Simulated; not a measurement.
# Si2Ge2Lu2, a composed functional: a self-consistent calculation at fixed positions

Program: an electronic-structure code (development build), plane waves with its own PAW datasets. The cell is a known structure type with other elements put in, at an estimated volume. It was generated, and needn't be a real material.

## Input

Lengths are in Å, energies in eV and positions fractional. Keys for the starting density, mixing and convergence are left out.

```yaml
crystal:
  lattice:
    - [3.605392, 0.0, 0.0]
    - [0.0, 3.605392, 0.0]
    - [0.0, 0.0, 8.095904]
  atoms:
    - { symbol: Si, position: [0.0, 0.0, 0.0] }
    - { symbol: Si, position: [0.5, 0.5, 0.0] }
    - { symbol: Ge, position: [0.5, 0.0, 0.609] }
    - { symbol: Ge, position: [0.0, 0.5, 0.391] }
    - { symbol: Lu, position: [0.5, 0.0, 0.256] }
    - { symbol: Lu, position: [0.0, 0.5, 0.744] }
kpoints:
  mp_grid: { grid: [5, 5, 3], shift: [0.0, 0.0, 0.5] }
magnetization:
  spin_polarized: false
scf:
  occupations: { method: fermi_dirac }
  lower_state_search: "off"
hamiltonian:
  pseudopotentials: { kind: paw }
  xc: { exchange: r2scan, correlation: pbe }
basis:
  ecutwfc: 500
```

## Result

- Free energy: -39366.1333 eV per cell, -6561.0222 eV per atom (its zero depends on the PAW datasets)
- Energy extrapolated to zero smearing: -39366.0440 eV per cell
- Valence electrons: 86
- k-points at the start of the run: 12
- Spin: not polarised

Electrons near each atom are the smooth valence density's integral over a sphere (radii in Å: Si 1.40, Ge 1.40, Lu 1.40). The spheres may overlap, only waves up to 11 Å⁻¹ are summed, and the values aren't ionic charges.

| Atom | Electrons |
|---|---|
| Si 1 | 3.61 |
| Si 2 | 3.61 |
| Ge 3 | 13.04 |
| Ge 4 | 13.04 |
| Lu 5 | 23.16 |
| Lu 6 | 23.16 |

Long-wave Fourier components of the smooth valence density, as its integral over the cell times exp(-iG·r), in electrons:

| h k l | d, Å | Re | Im |
|---|---|---|---|
| 0 0 1 | 8.096 | -15.3 | 0.00 |
| 0 0 2 | 4.048 | -31.3 | 0.00 |
| 0 1 1 | 3.294 | 0.00 | -23.3 |
| 0 1 -1 | 3.294 | 0.00 | 23.3 |
| 1 0 1 | 3.294 | 0.00 | 23.3 |
| 1 0 -1 | 3.294 | 0.00 | -23.3 |
| 0 0 3 | 2.699 | 13.3 | 0.00 |
| 0 1 2 | 2.692 | 0.00 | -15.4 |
| 0 1 -2 | 2.692 | 0.00 | 15.4 |
| 1 0 2 | 2.692 | 0.00 | 15.4 |
| 1 0 -2 | 2.692 | 0.00 | -15.4 |
| 1 1 0 | 2.549 | -47.1 | 0.00 |
| 1 -1 0 | 2.549 | -47.1 | 0.00 |
| 1 1 1 | 2.432 | 15.1 | 0.00 |

This state isn't known to be the ground state.
